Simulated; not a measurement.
# ZrCs2Cl6, r2SCAN: a self-consistent calculation at fixed positions

Program: an electronic-structure code (development build), plane waves with its own PAW datasets. The cell is a slab in vacuum. It was generated, and needn't be a real material.

## Input

Lengths are in Å, energies in eV and positions fractional. Keys for the starting density, mixing and convergence are left out.

```yaml
crystal:
  lattice:
    - [7.219349, 0.0, 0.0]
    - [-3.56012, -6.117352, 0.0]
    - [0.0, 0.0, 20.0098038]
  atoms:
    - { symbol: Zr, position: [0.196425, 0.85791, 0.50342191] }
    - { symbol: Cs, position: [0.552452, 0.526911, 0.57520823] }
    - { symbol: Cs, position: [0.854198, 0.184487, 0.42479177] }
    - { symbol: Cl, position: [0.537677, 0.02606, 0.56955231] }
    - { symbol: Cl, position: [0.340451, 0.683634, 0.43478423] }
    - { symbol: Cl, position: [0.883354, 0.702399, 0.43209358] }
    - { symbol: Cl, position: [0.051934, 0.017302, 0.57253189] }
    - { symbol: Cl, position: [0.061886, 0.539002, 0.56944407] }
    - { symbol: Cl, position: [0.338626, 0.166016, 0.43186816] }
kpoints:
  mp_grid: { grid: [3, 3, 1], shift: [0.5, 0.5, 0.0] }
magnetization:
  spin_polarized: false
scf:
  occupations: { method: fermi_dirac, width: 0.0385 }
  lower_state_search: "off"
hamiltonian:
  pseudopotentials: { kind: paw }
  xc: r2scan
efield:
  axis: 3
  dipole_correction: true
basis:
  ecutwfc: 500
```

## Result

- Free energy: -22088.0324 eV per cell, -2454.2258 eV per atom (its zero depends on the PAW datasets)
- Energy extrapolated to zero smearing: -22088.0324 eV per cell
- Valence electrons: 72
- k-points at the start of the run: 5
- Spin: not polarised

Electrons near each atom are the smooth valence density's integral over a sphere (radii in Å: Zr 1.40, Cs 1.40, Cl 1.28). The spheres may overlap, only waves up to 11 Å⁻¹ are summed, and the values aren't ionic charges.

| Atom | Electrons |
|---|---|
| Zr 1 | 10.19 |
| Cs 2 | 6.68 |
| Cs 3 | 6.68 |
| Cl 4 | 6.27 |
| Cl 5 | 6.30 |
| Cl 6 | 6.29 |
| Cl 7 | 6.32 |
| Cl 8 | 6.31 |
| Cl 9 | 6.31 |

Long-wave Fourier components of the smooth valence density, as its integral over the cell times exp(-iG·r), in electrons:

| h k l | d, Å | Re | Im |
|---|---|---|---|
| 0 0 1 | 20.010 | -64.9 | 0.66 |
| 0 0 2 | 10.005 | 46.2 | -1.02 |
| 0 0 3 | 6.670 | -22.0 | 0.94 |
| 1 0 0 | 6.240 | 4.42 | -10.8 |
| 1 -1 0 | 6.196 | -5.92 | -9.28 |
| 0 1 0 | 6.117 | 7.11 | 8.50 |
| 1 0 1 | 5.957 | -3.91 | 9.28 |
| 1 0 -1 | 5.957 | -4.48 | 11.9 |
| 1 -1 1 | 5.918 | 6.60 | 9.86 |
| 1 -1 -1 | 5.918 | 5.11 | 8.28 |
| 0 1 1 | 5.850 | -7.66 | -9.16 |
| 0 1 -1 | 5.850 | -6.08 | -7.65 |
| 1 0 2 | 5.294 | 3.20 | -8.03 |
| 1 0 -2 | 5.294 | 3.99 | -12.1 |

This state isn't known to be the ground state.
